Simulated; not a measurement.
# SSi2, r2SCAN0: a self-consistent calculation at fixed positions

Program: an electronic-structure code (development build), plane waves with its own PAW datasets. The cell is a known structure type with other elements put in, at an estimated volume. It was generated, and needn't be a real material.

## Input

Lengths are in Å, energies in eV and positions fractional. Keys for the starting density, mixing and convergence are left out.

```yaml
crystal:
  lattice:
    - [0.0, 3.004698, 3.004698]
    - [3.004698, 0.0, 3.004698]
    - [3.004698, 3.004698, 0.0]
  atoms:
    - { symbol: S, position: [0.0, 0.0, 0.0] }
    - { symbol: Si, position: [0.25, 0.25, 0.25] }
    - { symbol: Si, position: [0.75, 0.75, 0.75] }
kpoints:
  mp_grid: { grid: [3, 3, 3], shift: [0, 0, 0] }
magnetization:
  spin_polarized: false
scf:
  occupations: { method: fermi_dirac }
hamiltonian:
  pseudopotentials: { kind: paw }
  xc: r2scan0
basis:
  ecutwfc: 500
```

## Result

The hybrid ran on the mesh above. Its free energy and density were then corrected to a 5×5×5 mesh, by adding the change that an r2SCAN run showed between the two meshes.

- Free energy: -2179.7184 eV per cell, -726.5728 eV per atom (its zero depends on the PAW datasets)
- Valence electrons: 14
- k-points at the start of the run: 4
- Spin: not polarised

Electrons near each atom are the smooth valence density's integral over a sphere (radii in Å: S 1.32, Si 1.40). The spheres may overlap, only waves up to 11 Å⁻¹ are summed, and the values aren't ionic charges.

| Atom | Electrons |
|---|---|
| S 1 | 5.35 |
| Si 2 | 3.01 |
| Si 3 | 3.01 |

Long-wave Fourier components of the smooth valence density, as its integral over the cell times exp(-iG·r), in electrons:

| h k l | d, Å | Re | Im |
|---|---|---|---|
| 0 0 1 | 3.470 | 3.13 | 0.00 |
| 0 1 0 | 3.470 | 3.13 | 0.00 |
| 1 0 0 | 3.470 | 3.13 | 0.00 |
| 1 1 1 | 3.470 | 3.13 | 0.00 |
| 0 1 1 | 3.005 | 0.59 | 0.00 |
| 1 0 1 | 3.005 | 0.59 | 0.00 |
| 1 1 0 | 3.005 | 0.59 | 0.00 |
| 1 2 1 | 2.125 | 1.21 | 0.00 |
| 2 1 1 | 2.125 | 1.21 | 0.00 |
| 0 1 -1 | 2.125 | 1.21 | 0.00 |
| 1 0 -1 | 2.125 | 1.21 | 0.00 |
| 1 1 2 | 2.125 | 1.21 | 0.00 |
| 1 -1 0 | 2.125 | 1.21 | 0.00 |
| 0 1 2 | 1.812 | 0.36 | 0.00 |

This state isn't known to be the ground state.
